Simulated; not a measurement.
# Au3Ca3As3, PBE: a self-consistent calculation at fixed positions

Program: an electronic-structure code (development build), plane waves with its own PAW datasets. The cell is a known structure type with other elements put in, at an estimated volume. It was generated, and needn't be a real material.

## Input

Lengths are in Å, energies in eV and positions fractional. Keys for the starting density, mixing and convergence are left out.

```yaml
crystal:
  lattice:
    - [7.278869, 0.0, 0.0]
    - [-3.639434, 6.303688, 0.0]
    - [0.0, 0.0, 4.314377]
  atoms:
    - { symbol: Au, position: [0.2492, 0.0, 0.0] }
    - { symbol: Au, position: [0.7508, 0.7508, 0.0] }
    - { symbol: Au, position: [0.0, 0.2492, 0.0] }
    - { symbol: Ca, position: [0.5854, 0.0, 0.5] }
    - { symbol: Ca, position: [0.4146, 0.4146, 0.5] }
    - { symbol: Ca, position: [0.0, 0.5854, 0.5] }
    - { symbol: As, position: [0.3333, 0.6667, 0.0] }
    - { symbol: As, position: [0.6667, 0.3333, 0.0] }
    - { symbol: As, position: [0.0, 0.0, 0.5] }
kpoints:
  mp_grid: { grid: [3, 3, 4], shift: [0.0, 0.0, 0.0] }
magnetization:
  spin_polarized: false
scf:
  occupations: { method: methfessel_paxton, width: 0.0697 }
  lower_state_search: "off"
hamiltonian:
  pseudopotentials: { kind: paw }
  xc: pbe
basis:
  ecutwfc: 420
```

## Result

- Free energy: -59474.3041 eV per cell, -6608.2560 eV per atom (its zero depends on the PAW datasets)
- Energy extrapolated to zero smearing: -59474.3036 eV per cell
- Valence electrons: 132
- k-points at the start of the run: 12
- Spin: not polarised

Electrons near each atom are the smooth valence density's integral over a sphere (radii in Å: Au 1.40, Ca 1.40, As 1.40). The spheres may overlap, only waves up to 11 Å⁻¹ are summed, and the values aren't ionic charges.

| Atom | Electrons |
|---|---|
| Au 1 | 17.79 |
| Au 2 | 17.78 |
| Au 3 | 17.79 |
| Ca 4 | 8.45 |
| Ca 5 | 8.45 |
| Ca 6 | 8.45 |
| As 7 | 14.08 |
| As 8 | 14.08 |
| As 9 | 14.03 |

Long-wave Fourier components of the smooth valence density, as the integral over the cell of the density times exp(-iG·r), in electrons:

| h k l | d, Å | Re | Im |
|---|---|---|---|
| 1 0 0 | 6.304 | 11.0 | 0.00 |
| 0 1 0 | 6.304 | 11.0 | 0.00 |
| 1 -1 0 | 6.304 | 11.0 | 0.00 |
| 0 0 1 | 4.314 | 35.3 | 0.00 |
| 1 1 0 | 3.639 | 12.4 | -14.7 |
| 1 -2 0 | 3.639 | 12.4 | -14.7 |
| 2 -1 0 | 3.639 | 12.4 | 14.7 |
| 0 1 1 | 3.560 | -4.23 | 0.00 |
| 0 1 -1 | 3.560 | -4.23 | 0.00 |
| 1 0 1 | 3.560 | -4.23 | 0.00 |
| 1 0 -1 | 3.560 | -4.23 | 0.00 |
| 1 -1 1 | 3.560 | -4.25 | 0.00 |
| 1 -1 -1 | 3.560 | -4.25 | 0.00 |
| 2 0 0 | 3.152 | -0.98 | 0.00 |

This state isn't known to be the ground state.
